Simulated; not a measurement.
# TeH2O, revPBE: a self-consistent calculation at fixed positions

Program: an electronic-structure code (development build), plane waves with its own PAW datasets. The system is an isolated atom, molecule or cluster in a periodic box.

## Input

Lengths are in Å, energies in eV and positions fractional. Keys for the starting density, mixing and convergence are left out.

```yaml
crystal:
  lattice:
    - [12.200748, 0.0, 0.0]
    - [0.0, 14.498326, 0.0]
    - [0.0, 0.0, 13.541076]
  atoms:
    - { symbol: Te, position: [0.504246583, 0.508646329, 0.466459989] }
    - { symbol: H, position: [0.538559045, 0.611684508, 0.415766411] }
    - { symbol: O, position: [0.461440955, 0.39150334, 0.514148723] }
    - { symbol: H, position: [0.470938083, 0.388315492, 0.584233589] }
kpoints:
  mp_grid: { grid: [1, 1, 1], shift: [0.0, 0.0, 0.0] }
magnetization:
  spin_polarized: false
scf:
  occupations: { method: fermi_dirac }
  lower_state_search: "off"
hamiltonian:
  pseudopotentials: { kind: paw }
  xc: revpbe
basis:
  ecutwfc: 420
```

## Result

- Free energy: -7582.2911 eV per cell, -1895.5728 eV per atom (its zero depends on the PAW datasets)
- Energy extrapolated to zero smearing: -7582.1166 eV per cell
- Valence electrons: 24
- k-points at the start of the run: 1
- Spin: not polarised

Electrons near each atom are the smooth valence density's integral over a sphere (radii in Å: Te 1.40, H 0.66, O 0.95). The spheres may overlap, only waves up to 11 Å⁻¹ are summed, and the values aren't ionic charges.

| Atom | Electrons |
|---|---|
| Te 1 | 14.31 |
| H 2 | 0.67 |
| O 3 | 5.86 |
| H 4 | 1.08 |

Long-wave Fourier components of the smooth valence density, as its integral over the cell times exp(-iG·r), in electrons:

| h k l | d, Å | Re | Im |
|---|---|---|---|
| 0 1 0 | 14.498 | -21.6 | -2.87 |
| 0 0 1 | 13.541 | -22.7 | -2.82 |
| 1 0 0 | 12.201 | -23.0 | -0.95 |
| 0 1 1 | 9.896 | 21.5 | 5.68 |
| 0 1 -1 | 9.896 | 19.4 | 0.06 |
| 1 1 0 | 9.335 | 19.5 | 3.35 |
| 1 -1 0 | 9.335 | 21.9 | -2.07 |
| 1 0 1 | 9.064 | 22.1 | 3.68 |
| 1 0 -1 | 9.064 | 21.4 | -1.76 |
| 1 1 1 | 7.686 | -19.7 | -6.12 |
| 1 1 -1 | 7.686 | -17.1 | -0.61 |
| 1 -1 1 | 7.686 | -20.0 | -0.60 |
| 1 -1 -1 | 7.686 | -21.4 | 4.74 |
| 0 2 0 | 7.249 | 15.6 | 3.94 |

This state isn't known to be the ground state.
